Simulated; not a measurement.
# Bi4Pd2N8, r2SCAN: a self-consistent calculation at fixed positions

Program: an electronic-structure code (development build), plane waves with its own PAW datasets. The cell is a known structure type with other elements put in, then strained and with its atoms displaced. It was generated, and needn't be a real material.

## Input

Lengths are in Å, energies in eV and positions fractional. Keys for the starting density, mixing and convergence are left out.

```yaml
crystal:
  lattice:
    - [0.086478, -0.098404, 6.043675]
    - [4.490634, -4.509455, 3.156737]
    - [4.284098, 4.389398, -3.030539]
  atoms:
    - { symbol: Bi, position: [0.329354, 0.852756, 0.504282] }
    - { symbol: Bi, position: [0.177627, 0.499689, 0.860529] }
    - { symbol: Bi, position: [0.681669, 0.13593, 0.507786] }
    - { symbol: Bi, position: [0.819042, 0.494, 0.140221] }
    - { symbol: Pd, position: [0.177591, 0.000755, 0.001635] }
    - { symbol: Pd, position: [0.668475, 0.00127, 0.008705] }
    - { symbol: "N", position: [0.25151, 0.110173, 0.311311] }
    - { symbol: "N", position: [0.3706, 0.69753, 0.11682] }
    - { symbol: "N", position: [0.042484, 0.888626, 0.679731] }
    - { symbol: "N", position: [0.947735, 0.304169, 0.890256] }
    - { symbol: "N", position: [0.752661, 0.687341, 0.890846] }
    - { symbol: "N", position: [0.866547, 0.882762, 0.303871] }
    - { symbol: "N", position: [0.56656, 0.29828, 0.112008] }
    - { symbol: "N", position: [0.443166, 0.102363, 0.686171] }
kpoints:
  mp_grid: { grid: [4, 3, 3], shift: [0.0, 0.5, 0.5] }
magnetization:
  spin_polarized: false
scf:
  occupations: { method: fermi_dirac }
  lower_state_search: "off"
hamiltonian:
  pseudopotentials: { kind: paw }
  xc: r2scan
basis:
  ecutwfc: 500
```

## Result

- Free energy: -66675.4492 eV per cell, -4762.5321 eV per atom (its zero depends on the PAW datasets)
- Energy extrapolated to zero smearing: -66675.2731 eV per cell
- Valence electrons: 136
- k-points at the start of the run: 19
- Spin: not polarised

Electrons near each atom are the smooth valence density's integral over a sphere (radii in Å: Bi 1.40, Pd 1.40, N 1.02). The spheres may overlap, only waves up to 11 Å⁻¹ are summed, and the values aren't ionic charges.

| Atom | Electrons |
|---|---|
| Bi 1 | 12.79 |
| Bi 2 | 12.76 |
| Bi 3 | 12.89 |
| Bi 4 | 12.83 |
| Pd 5 | 17.57 |
| Pd 6 | 17.66 |
| N 7 | 4.68 |
| N 8 | 4.69 |
| N 9 | 4.74 |
| N 10 | 4.72 |
| N 11 | 4.69 |
| N 12 | 4.71 |
| N 13 | 4.72 |
| N 14 | 4.71 |

Long-wave Fourier components of the smooth valence density, as its integral over the cell times exp(-iG·r), in electrons:

| h k l | d, Å | Re | Im |
|---|---|---|---|
| 0 1 0 | 6.294 | 30.8 | 0.09 |
| 0 0 1 | 6.129 | 30.0 | -0.55 |
| 1 1 -1 | 5.055 | -0.48 | -0.90 |
| 1 1 0 | 5.040 | -1.05 | -1.08 |
| 1 0 -1 | 4.910 | -0.52 | -0.35 |
| 1 0 0 | 4.906 | -0.93 | 0.63 |
| 0 1 -1 | 4.397 | -7.45 | -0.69 |
| 0 1 1 | 4.385 | -7.36 | -1.68 |
| 1 2 -1 | 3.385 | -20.0 | -9.36 |
| 1 2 0 | 3.378 | 18.0 | 8.28 |
| 1 1 -2 | 3.294 | 16.3 | 7.78 |
| 1 1 1 | 3.282 | -18.9 | -8.42 |
| 1 -1 0 | 3.258 | -19.9 | -6.65 |
| 1 -1 -1 | 3.256 | 17.4 | 6.29 |

This state isn't known to be the ground state.
